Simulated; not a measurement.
# Pd5Eu, PBE: a self-consistent calculation at fixed positions

Program: an electronic-structure code (development build), plane waves with its own PAW datasets. The cell is a known structure type with other elements put in, then strained and with its atoms displaced. It was generated, and needn't be a real material.

## Input

Lengths are in Å, energies in eV and positions fractional. Keys for the starting density, mixing and convergence are left out.

```yaml
crystal:
  lattice:
    - [5.208513, -0.161119, -0.088411]
    - [-2.74379, 4.839497, -0.0919]
    - [-0.07254, -0.128947, 4.291695]
  atoms:
    - { symbol: Pd, position: [0.338173, 0.712269, 0.951683] }
    - { symbol: Pd, position: [0.675831, 0.334428, 0.026541] }
    - { symbol: Eu, position: [0.029142, 0.986164, 0.978207] }
    - { symbol: Pd, position: [0.509549, 0.032884, 0.490183] }
    - { symbol: Pd, position: [0.48644, 0.510852, 0.519576] }
    - { symbol: Pd, position: [0.989158, 0.52164, 0.544154] }
kpoints:
  mp_grid: { grid: [4, 4, 4], shift: [0.5, 0.5, 0.0] }
magnetization:
  spin_polarized: false
scf:
  occupations: { method: fermi_dirac }
  lower_state_search: "off"
hamiltonian:
  pseudopotentials: { kind: paw }
  xc: pbe
basis:
  ecutwfc: 420
```

## Result

- Free energy: -43625.3433 eV per cell, -7270.8905 eV per atom (its zero depends on the PAW datasets)
- Energy extrapolated to zero smearing: -43624.8439 eV per cell
- Valence electrons: 107
- k-points at the start of the run: 32
- Spin: not polarised

Electrons near each atom are the smooth valence density's integral over a sphere (radii in Å: Pd 1.40, Eu 1.40). The spheres may overlap, only waves up to 11 Å⁻¹ are summed, and the values aren't ionic charges.

| Atom | Electrons |
|---|---|
| Pd 1 | 17.64 |
| Pd 2 | 17.50 |
| Eu 3 | 14.74 |
| Pd 4 | 17.49 |
| Pd 5 | 17.42 |
| Pd 6 | 17.69 |

Long-wave Fourier components of the smooth valence density, as its integral over the cell times exp(-iG·r), in electrons:

| h k l | d, Å | Re | Im |
|---|---|---|---|
| 0 1 0 | 4.746 | -13.2 | 2.76 |
| 1 -1 0 | 4.683 | -20.7 | -8.34 |
| 1 0 0 | 4.446 | -16.5 | -1.06 |
| 0 0 1 | 4.284 | -2.27 | 8.43 |
| 0 1 -1 | 3.280 | 19.5 | 5.98 |
| 1 0 -1 | 3.181 | 5.71 | -4.42 |
| 1 -1 -1 | 3.166 | 9.99 | -1.04 |
| 1 -1 1 | 3.156 | 2.86 | -3.37 |
| 0 1 1 | 3.089 | 6.62 | -2.05 |
| 1 0 1 | 2.997 | 15.1 | 1.40 |
| 1 -2 0 | 2.780 | 17.8 | -0.53 |
| 1 1 0 | 2.632 | 18.5 | -1.08 |
| 2 -1 0 | 2.599 | 17.8 | -6.72 |
| 0 2 0 | 2.373 | 21.1 | -2.32 |

This state isn't known to be the ground state.
